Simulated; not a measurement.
# Cu2La2F6, r2SCAN: a self-consistent calculation at fixed positions

Program: an electronic-structure code (development build), plane waves with its own PAW datasets. The cell is a known structure type with other elements put in, at an estimated volume. It was generated, and needn't be a real material.

## Input

Lengths are in Å, energies in eV and positions fractional. Keys for the starting density, mixing and convergence are left out.

```yaml
crystal:
  lattice:
    - [3.25796905, 0.0, 0.0]
    - [1.62898503, -5.40596604, 0.0]
    - [0.0, 0.0, -7.95166529]
  atoms:
    - { symbol: Cu, position: [0.0, 0.0, 0.0] }
    - { symbol: Cu, position: [0.0, 0.0, 0.5] }
    - { symbol: La, position: [0.254, 0.492, 0.75] }
    - { symbol: La, position: [0.746, 0.508, 0.25] }
    - { symbol: F, position: [0.9276, 0.1448, 0.75] }
    - { symbol: F, position: [0.0724, 0.8552, 0.25] }
    - { symbol: F, position: [0.6273, 0.7454, 0.9424] }
    - { symbol: F, position: [0.3727, 0.2546, 0.4424] }
    - { symbol: F, position: [0.3727, 0.2546, 0.0576] }
    - { symbol: F, position: [0.6273, 0.7454, 0.5576] }
kpoints:
  mp_grid: { grid: [6, 4, 3], shift: [0.5, 0.5, 0.5] }
magnetization:
  spin_polarized: false
scf:
  occupations: { method: fermi_dirac, width: 0.0836 }
  lower_state_search: "off"
hamiltonian:
  pseudopotentials: { kind: paw }
  xc: r2scan
basis:
  ecutwfc: 500
```

## Result

- Free energy: -30658.2485 eV per cell, -3065.8249 eV per atom (its zero depends on the PAW datasets)
- Energy extrapolated to zero smearing: -30658.1980 eV per cell
- Valence electrons: 102
- k-points at the start of the run: 24
- Spin: not polarised

Electrons near each atom are the smooth valence density's integral over a sphere (radii in Å: Cu 1.40, La 1.40, F 0.96). The spheres may overlap, only waves up to 11 Å⁻¹ are summed, and the values aren't ionic charges.

| Atom | Electrons |
|---|---|
| Cu 1 | 18.42 |
| Cu 2 | 18.42 |
| La 3 | 8.27 |
| La 4 | 8.27 |
| F 5 | 6.75 |
| F 6 | 6.75 |
| F 7 | 6.74 |
| F 8 | 6.74 |
| F 9 | 6.74 |
| F 10 | 6.74 |

Long-wave Fourier components of the smooth valence density, as its integral over the cell times exp(-iG·r), in electrons:

| h k l | d, Å | Re | Im |
|---|---|---|---|
| 0 1 0 | 5.406 | 26.6 | 0.00 |
| 0 1 1 | 4.471 | 1.69 | 0.00 |
| 0 1 -1 | 4.471 | -1.69 | 0.00 |
| 0 0 2 | 3.976 | 26.4 | 0.00 |
| 0 1 2 | 3.203 | 31.9 | 0.00 |
| 0 1 -2 | 3.203 | 31.9 | 0.00 |
| 1 0 0 | 3.119 | 24.0 | 0.00 |
| 1 1 0 | 3.119 | 24.0 | 0.00 |
| 1 0 1 | 2.904 | -2.88 | 0.00 |
| 1 0 -1 | 2.904 | 2.88 | 0.00 |
| 1 1 1 | 2.904 | 2.88 | 0.00 |
| 1 1 -1 | 2.904 | -2.88 | 0.00 |
| 0 2 0 | 2.703 | 11.6 | 0.00 |
| 0 2 1 | 2.559 | 9.50 | 0.00 |

This state isn't known to be the ground state.
